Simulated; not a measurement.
# S8Cu4Hg2Ge2, a composed functional: a self-consistent calculation at fixed positions

Program: an electronic-structure code (development build), plane waves with its own PAW datasets. The cell is a known structure type with other elements put in, at an estimated volume. It was generated, and needn't be a real material.

## Input

Lengths are in Å, energies in eV and positions fractional. Keys for the starting density, mixing and convergence are left out.

```yaml
crystal:
  lattice:
    - [7.832684, 0.0, 0.0]
    - [0.0, 6.674889, 0.0]
    - [0.0, 0.0, 6.414206]
  atoms:
    - { symbol: S, position: [0.226, 0.344, 0.359] }
    - { symbol: S, position: [0.274, 0.656, 0.859] }
    - { symbol: S, position: [0.774, 0.344, 0.359] }
    - { symbol: S, position: [0.726, 0.656, 0.859] }
    - { symbol: S, position: [0.0, 0.199, 0.838] }
    - { symbol: S, position: [0.5, 0.801, 0.338] }
    - { symbol: Cu, position: [0.252, 0.324, 0.0] }
    - { symbol: Cu, position: [0.248, 0.676, 0.5] }
    - { symbol: Cu, position: [0.748, 0.324, 0.0] }
    - { symbol: Cu, position: [0.752, 0.676, 0.5] }
    - { symbol: S, position: [0.0, 0.851, 0.394] }
    - { symbol: S, position: [0.5, 0.149, 0.894] }
    - { symbol: Hg, position: [0.0, 0.848, 0.995] }
    - { symbol: Hg, position: [0.5, 0.152, 0.495] }
    - { symbol: Ge, position: [0.0, 0.179, 0.49] }
    - { symbol: Ge, position: [0.5, 0.821, 0.99] }
kpoints:
  mp_grid: { grid: [3, 3, 3], shift: [0.5, 0.0, 0.0] }
magnetization:
  spin_polarized: false
scf:
  occupations: { method: fermi_dirac }
  lower_state_search: "off"
hamiltonian:
  pseudopotentials: { kind: paw }
  xc: { exchange: r2scan, correlation: pbe }
basis:
  ecutwfc: 500
```

## Result

- Free energy: -70032.3802 eV per cell, -4377.0238 eV per atom (its zero depends on the PAW datasets)
- Energy extrapolated to zero smearing: -70032.3784 eV per cell
- Valence electrons: 192
- k-points at the start of the run: 8
- Spin: not polarised

Electrons near each atom are the smooth valence density's integral over a sphere (radii in Å: S 1.32, Cu 1.40, Hg 1.40, Ge 1.40). The spheres may overlap, only waves up to 11 Å⁻¹ are summed, and the values aren't ionic charges.

| Atom | Electrons |
|---|---|
| S 1 | 5.44 |
| S 2 | 5.44 |
| S 3 | 5.44 |
| S 4 | 5.44 |
| S 5 | 5.46 |
| S 6 | 5.46 |
| Cu 7 | 18.55 |
| Cu 8 | 18.55 |
| Cu 9 | 18.55 |
| Cu 10 | 18.55 |
| S 11 | 5.44 |
| S 12 | 5.44 |
| Hg 13 | 18.50 |
| Hg 14 | 18.50 |
| Ge 15 | 13.23 |
| Ge 16 | 13.23 |

Long-wave Fourier components of the smooth valence density, as its integral over the cell times exp(-iG·r), in electrons:

| h k l | d, Å | Re | Im |
|---|---|---|---|
| 0 1 0 | 6.675 | -2.53 | 0.00 |
| 1 1 0 | 5.080 | 0.00 | 3.02 |
| 1 -1 0 | 5.080 | 0.00 | -3.02 |
| 1 0 1 | 4.963 | 4.65 | -0.44 |
| 1 0 -1 | 4.963 | 4.65 | 0.44 |
| 0 1 1 | 4.625 | -1.95 | -13.8 |
| 0 1 -1 | 4.625 | 1.95 | -13.8 |
| 1 1 1 | 3.982 | 6.84 | 0.25 |
| 1 1 -1 | 3.982 | 6.84 | -0.25 |
| 1 -1 1 | 3.982 | 6.84 | 0.25 |
| 1 -1 -1 | 3.982 | 6.84 | -0.25 |
| 2 0 0 | 3.916 | -12.4 | 0.00 |
| 2 1 0 | 3.378 | 64.3 | 0.00 |
| 2 -1 0 | 3.378 | 64.3 | 0.00 |

This state isn't known to be the ground state.
